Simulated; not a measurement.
# Os2K2F2, r2SCAN with spin-orbit coupling: a self-consistent calculation at fixed positions

Program: an electronic-structure code (development build), plane waves with its own PAW datasets. The cell is a known structure type with other elements put in, at an estimated volume. It was generated, and needn't be a real material.

## Input

Lengths are in Å, energies in eV and positions fractional. Keys for the starting density, mixing and convergence are left out.

```yaml
crystal:
  lattice:
    - [0.0, 3.358739, 0.0]
    - [5.968927, -1.67937, 0.0]
    - [1.656013, 0.0, -5.590608]
  atoms:
    - { symbol: Os, position: [0.362, 0.724, 0.851] }
    - { symbol: Os, position: [0.638, 0.276, 0.149] }
    - { symbol: K, position: [0.128, 0.256, 0.654] }
    - { symbol: K, position: [0.872, 0.744, 0.346] }
    - { symbol: F, position: [0.748, 0.496, 0.76] }
    - { symbol: F, position: [0.252, 0.504, 0.24] }
kpoints:
  mp_grid: { grid: [6, 3, 3], shift: [0.0, 0.5, 0.5] }
magnetization:
  noncollinear: true
  spin_orbit: true
scf:
  occupations: { method: fermi_dirac, width: 0.0848 }
hamiltonian:
  pseudopotentials: { kind: paw_fr }
  xc: r2scan
basis:
  ecutwfc: 500
```

## Result

- Free energy: -27439.3749 eV per cell, -4573.2292 eV per atom (its zero depends on the PAW datasets)
- Energy extrapolated to zero smearing: -27439.2887 eV per cell
- Valence electrons: 64
- k-points at the start of the run: 28
- Spin: spinor wavefunctions, with every site's spin moment under 0.01 μB

Electrons near each atom are the smooth valence density's integral over a sphere (radii in Å: Os 1.40, K 1.40, F 0.96). The spheres may overlap, only waves up to 11 Å⁻¹ are summed, and the values aren't ionic charges.

| Atom | Electrons |
|---|---|
| Os 1 | 14.32 |
| Os 2 | 14.32 |
| K 3 | 7.99 |
| K 4 | 7.99 |
| F 5 | 6.75 |
| F 6 | 6.75 |

Long-wave Fourier components of the smooth valence density, as its integral over the cell times exp(-iG·r), in electrons:

| h k l | d, Å | Re | Im |
|---|---|---|---|
| 0 1 0 | 5.723 | -17.7 | 0.00 |
| 0 0 1 | 5.591 | 8.37 | 0.00 |
| 0 1 1 | 4.726 | -11.2 | 0.00 |
| 0 1 -1 | 3.529 | 4.47 | 0.00 |
| 1 0 0 | 3.223 | -5.21 | 0.00 |
| 1 -1 0 | 3.223 | -5.21 | 0.00 |
| 0 2 1 | 2.904 | -0.49 | 0.00 |
| 1 0 1 | 2.894 | -4.58 | 0.00 |
| 1 -1 -1 | 2.894 | -4.58 | 0.00 |
| 0 2 0 | 2.862 | -15.4 | 0.00 |
| 0 1 2 | 2.851 | -13.6 | 0.00 |
| 0 0 2 | 2.795 | -18.6 | 0.00 |
| 1 0 -1 | 2.700 | -14.9 | 0.00 |
| 1 -1 1 | 2.700 | -14.9 | 0.00 |

A later search on this cell and these settings reached a state 168 meV per atom lower, so the state above isn't the ground state.
